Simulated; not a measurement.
# Nd4Pd4In2, PBEsol: a self-consistent calculation at fixed positions

Program: an electronic-structure code (development build), plane waves with its own PAW datasets. The cell is a known structure type with other elements put in, at an estimated volume. It was generated, and needn't be a real material.

## Input

Lengths are in Å, energies in eV and positions fractional. Keys for the starting density, mixing and convergence are left out.

```yaml
crystal:
  lattice:
    - [0.0, 5.928826, 0.0]
    - [5.151251, -2.964413, 0.0]
    - [1.929801, 0.0, -7.928387]
  atoms:
    - { symbol: Nd, position: [0.49104, 0.70288, 0.64786] }
    - { symbol: Nd, position: [0.78816, 0.29712, 0.85214] }
    - { symbol: Nd, position: [0.50896, 0.29712, 0.35214] }
    - { symbol: Nd, position: [0.21184, 0.70288, 0.14786] }
    - { symbol: Pd, position: [0.2688, 0.26626, 0.99699] }
    - { symbol: Pd, position: [0.00254, 0.73374, 0.50301] }
    - { symbol: Pd, position: [0.7312, 0.73374, 0.00301] }
    - { symbol: Pd, position: [0.99746, 0.26626, 0.49699] }
    - { symbol: In, position: [0.1345, 0.0, 0.75] }
    - { symbol: In, position: [0.8655, 0.0, 0.25] }
kpoints:
  mp_grid: { grid: [4, 4, 3], shift: [0.0, 0.0, 0.5] }
magnetization:
  spin_polarized: false
scf:
  occupations: { method: fermi_dirac, width: 0.1023 }
  lower_state_search: "off"
hamiltonian:
  pseudopotentials: { kind: paw }
  xc: pbesol
basis:
  ecutwfc: 420
```

## Result

- Free energy: -67620.8546 eV per cell, -6762.0855 eV per atom (its zero depends on the PAW datasets)
- Energy extrapolated to zero smearing: -67619.5045 eV per cell
- Valence electrons: 154
- k-points at the start of the run: 17
- Spin: not polarised

Electrons near each atom are the smooth valence density's integral over a sphere (radii in Å: Nd 1.40, Pd 1.40, In 1.40). The spheres may overlap, only waves up to 11 Å⁻¹ are summed, and the values aren't ionic charges.

| Atom | Electrons |
|---|---|
| Nd 1 | 11.48 |
| Nd 2 | 11.48 |
| Nd 3 | 11.48 |
| Nd 4 | 11.48 |
| Pd 5 | 17.31 |
| Pd 6 | 17.31 |
| Pd 7 | 17.31 |
| Pd 8 | 17.31 |
| In 9 | 11.63 |
| In 10 | 11.63 |

Long-wave Fourier components of the smooth valence density, as the integral over the cell of the density times exp(-iG·r), in electrons:

| h k l | d, Å | Re | Im |
|---|---|---|---|
| 1 0 0 | 5.101 | 25.4 | 0.00 |
| 1 -1 0 | 5.101 | 25.4 | 0.00 |
| 0 1 0 | 5.005 | 2.67 | 0.00 |
| 1 0 1 | 4.546 | -17.4 | 0.00 |
| 1 -1 -1 | 4.546 | 17.4 | 0.00 |
| 1 0 -1 | 4.072 | -20.1 | 0.00 |
| 1 -1 1 | 4.072 | 20.1 | 0.00 |
| 0 0 2 | 3.964 | 27.2 | 0.00 |
| 0 1 2 | 3.542 | 10.7 | 0.00 |
| 1 0 2 | 3.331 | 0.80 | 0.00 |
| 1 -1 -2 | 3.331 | 0.80 | 0.00 |
| 2 -1 0 | 2.964 | -12.7 | 0.00 |
| 1 0 -2 | 2.962 | 25.0 | 0.00 |
| 1 -1 2 | 2.962 | 25.0 | 0.00 |

This state isn't known to be the ground state. Spin polarisation was switched off, and a magnetic state may lie much lower.
